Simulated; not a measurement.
# Na4Cu2Au2O8, PBEsol +U: a self-consistent calculation at fixed positions

Program: an electronic-structure code (development build), plane waves with its own PAW datasets. The cell is a known structure type with other elements put in, at an estimated volume. It was generated, and needn't be a real material.

## Input

Lengths are in Å, energies in eV and positions fractional. Keys for the starting density, mixing and convergence are left out.

```yaml
crystal:
  lattice:
    - [7.21906729, 0.0, 0.0]
    - [0.0, 5.59805006, 0.0]
    - [-0.00935333, 0.0, 5.35639709]
  atoms:
    - { symbol: Na, position: [0.746, 0.695, 0.997] }
    - { symbol: Na, position: [0.246, 0.305, 0.497] }
    - { symbol: Na, position: [0.505, 0.177, 0.997] }
    - { symbol: Na, position: [0.005, 0.823, 0.497] }
    - { symbol: Cu, position: [0.003, 0.192, 0.999] }
    - { symbol: Cu, position: [0.503, 0.808, 0.499] }
    - { symbol: Au, position: [0.245, 0.688, 0.0] }
    - { symbol: Au, position: [0.745, 0.312, 0.5] }
    - { symbol: O, position: [0.724, 0.601, 0.435] }
    - { symbol: O, position: [0.224, 0.399, 0.935] }
    - { symbol: O, position: [0.556, 0.154, 0.437] }
    - { symbol: O, position: [0.056, 0.846, 0.937] }
    - { symbol: O, position: [0.935, 0.221, 0.359] }
    - { symbol: O, position: [0.435, 0.779, 0.859] }
    - { symbol: O, position: [0.286, 0.689, 0.302] }
    - { symbol: O, position: [0.786, 0.311, 0.802] }
kpoints:
  mp_grid: { grid: [3, 3, 4], shift: [0.5, 0.0, 0.5] }
magnetization:
  spin_polarized: false
scf:
  occupations: { method: cold, width: 0.1108 }
  lower_state_search: "off"
hamiltonian:
  pseudopotentials: { kind: paw }
  xc: pbesol
  hubbard:
    projectors: all-electron-ortho-atomic
    sites: [{ species: Cu, l: d, u_eff: 1.69 }]
basis:
  ecutwfc: 420
```

## Result

- Free energy: -49551.4914 eV per cell, -3096.9682 eV per atom (its zero depends on the PAW datasets)
- Energy extrapolated to zero smearing: -49551.5015 eV per cell
- Valence electrons: 160
- k-points at the start of the run: 12
- Spin: not polarised

Electrons near each atom are the smooth valence density's integral over a sphere (radii in Å: Na 1.40, Cu 1.40, Au 1.40, O 0.95). The spheres may overlap, only waves up to 11 Å⁻¹ are summed, and the values aren't ionic charges.

| Atom | Electrons |
|---|---|
| Na 1 | 8.36 |
| Na 2 | 8.36 |
| Na 3 | 8.35 |
| Na 4 | 8.35 |
| Cu 5 | 18.91 |
| Cu 6 | 18.91 |
| Au 7 | 21.20 |
| Au 8 | 21.20 |
| O 9 | 5.94 |
| O 10 | 5.94 |
| O 11 | 5.93 |
| O 12 | 5.93 |
| O 13 | 5.96 |
| O 14 | 5.96 |
| O 15 | 5.97 |
| O 16 | 5.97 |

Eigenvalues of the Hubbard occupation matrices (for one spin):

- Cu 5 3d: 0.95 0.95 0.96 0.98 0.99
- Cu 6 3d: 0.95 0.95 0.96 0.98 0.99

Long-wave Fourier components of the smooth valence density, as its integral over the cell times exp(-iG·r), in electrons:

| h k l | d, Å | Re | Im |
|---|---|---|---|
| 0 1 0 | 5.598 | -2.88 | 0.00 |
| 1 1 0 | 4.424 | 23.1 | -21.6 |
| 1 -1 0 | 4.424 | -23.1 | 21.6 |
| 1 0 -1 | 4.305 | 25.1 | -25.3 |
| 1 0 1 | 4.298 | 22.6 | -27.0 |
| 0 1 1 | 3.870 | 0.56 | 1.46 |
| 0 1 -1 | 3.870 | -0.56 | 1.46 |
| 2 0 0 | 3.610 | 1.21 | -2.42 |
| 1 1 -1 | 3.413 | 5.16 | 9.06 |
| 1 -1 -1 | 3.413 | 5.16 | 9.06 |
| 1 1 1 | 3.409 | 8.46 | 7.94 |
| 1 -1 1 | 3.409 | 8.46 | 7.94 |
| 2 1 0 | 3.034 | 44.6 | -1.22 |
| 2 -1 0 | 3.034 | 44.6 | -1.22 |

This state isn't known to be the ground state.
